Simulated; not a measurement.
# Hg4Br4Cl4Cu4, r2SCAN: a self-consistent calculation at fixed positions

Program: an electronic-structure code (development build), plane waves with its own PAW datasets. The cell is a known structure type with other elements put in, then strained and with its atoms displaced. It was generated, and needn't be a real material.

## Input

Lengths are in Å, energies in eV and positions fractional. Keys for the starting density, mixing and convergence are left out.

```yaml
crystal:
  lattice:
    - [10.399184, -0.019077, -0.011165]
    - [-0.017086, 9.224399, -0.127634]
    - [-0.004634, -0.059146, 4.3256]
  atoms:
    - { symbol: Hg, position: [0.245798, 0.71326, 0.510105] }
    - { symbol: Hg, position: [0.740592, 0.286068, 0.492332] }
    - { symbol: Br, position: [0.002373, 0.718694, 0.520242] }
    - { symbol: Br, position: [0.991631, 0.276473, 0.508257] }
    - { symbol: Br, position: [0.507956, 0.274915, 0.501308] }
    - { symbol: Br, position: [0.48809, 0.738246, 0.494787] }
    - { symbol: Hg, position: [0.502959, 0.491788, 0.514604] }
    - { symbol: Hg, position: [0.995486, 0.504214, 0.503921] }
    - { symbol: Cl, position: [0.248655, 0.050148, 0.996596] }
    - { symbol: Cl, position: [0.756164, 0.955127, 0.998957] }
    - { symbol: Cl, position: [0.254284, 0.47089, 0.99034] }
    - { symbol: Cl, position: [0.745282, 0.517298, 0.00816] }
    - { symbol: Cu, position: [0.081437, 0.302855, 0.994148] }
    - { symbol: Cu, position: [0.913377, 0.696689, 0.995233] }
    - { symbol: Cu, position: [0.574698, 0.698722, 0.008192] }
    - { symbol: Cu, position: [0.416656, 0.297676, 0.008304] }
kpoints:
  mp_grid: { grid: [2, 2, 4], shift: [0.5, 0.5, 0.5] }
magnetization:
  spin_polarized: false
scf:
  occupations: { method: gaussian, width: 0.0734 }
  lower_state_search: "off"
hamiltonian:
  pseudopotentials: { kind: paw }
  xc: r2scan
basis:
  ecutwfc: 500
```

## Result

- Free energy: -97331.1467 eV per cell, -6083.1967 eV per atom (its zero depends on the PAW datasets)
- Energy extrapolated to zero smearing: -97331.1467 eV per cell
- Valence electrons: 212
- k-points at the start of the run: 8
- Spin: not polarised

Electrons near each atom are the smooth valence density's integral over a sphere (radii in Å: Hg 1.40, Br 1.40, Cl 1.28, Cu 1.40). The spheres may overlap, only waves up to 11 Å⁻¹ are summed, and the values aren't ionic charges.

| Atom | Electrons |
|---|---|
| Hg 1 | 18.79 |
| Hg 2 | 18.83 |
| Br 3 | 7.20 |
| Br 4 | 6.75 |
| Br 5 | 7.14 |
| Br 6 | 6.46 |
| Hg 7 | 19.22 |
| Hg 8 | 19.51 |
| Cl 9 | 6.13 |
| Cl 10 | 6.13 |
| Cl 11 | 6.28 |
| Cl 12 | 6.26 |
| Cu 13 | 18.46 |
| Cu 14 | 18.47 |
| Cu 15 | 18.41 |
| Cu 16 | 18.48 |

Long-wave Fourier components of the smooth valence density, as its integral over the cell times exp(-iG·r), in electrons:

| h k l | d, Å | Re | Im |
|---|---|---|---|
| 1 0 0 | 10.399 | -1.21 | 0.58 |
| 0 1 0 | 9.222 | -73.1 | -1.30 |
| 1 -1 0 | 6.912 | 1.83 | -3.15 |
| 1 1 0 | 6.887 | -2.83 | 1.34 |
| 2 0 0 | 5.200 | 32.4 | -0.03 |
| 0 2 0 | 4.611 | -49.5 | 0.94 |
| 2 -1 0 | 4.537 | -35.7 | -0.18 |
| 2 1 0 | 4.522 | -40.6 | 0.97 |
| 0 0 1 | 4.324 | 5.79 | 2.33 |
| 1 -2 0 | 4.221 | -0.40 | 4.56 |
| 1 2 0 | 4.209 | 4.24 | -1.46 |
| 1 0 -1 | 3.996 | -2.31 | -3.41 |
| 1 0 1 | 3.990 | 2.16 | 1.28 |
| 0 1 -1 | 3.957 | 20.1 | 1.48 |

This state isn't known to be the ground state.
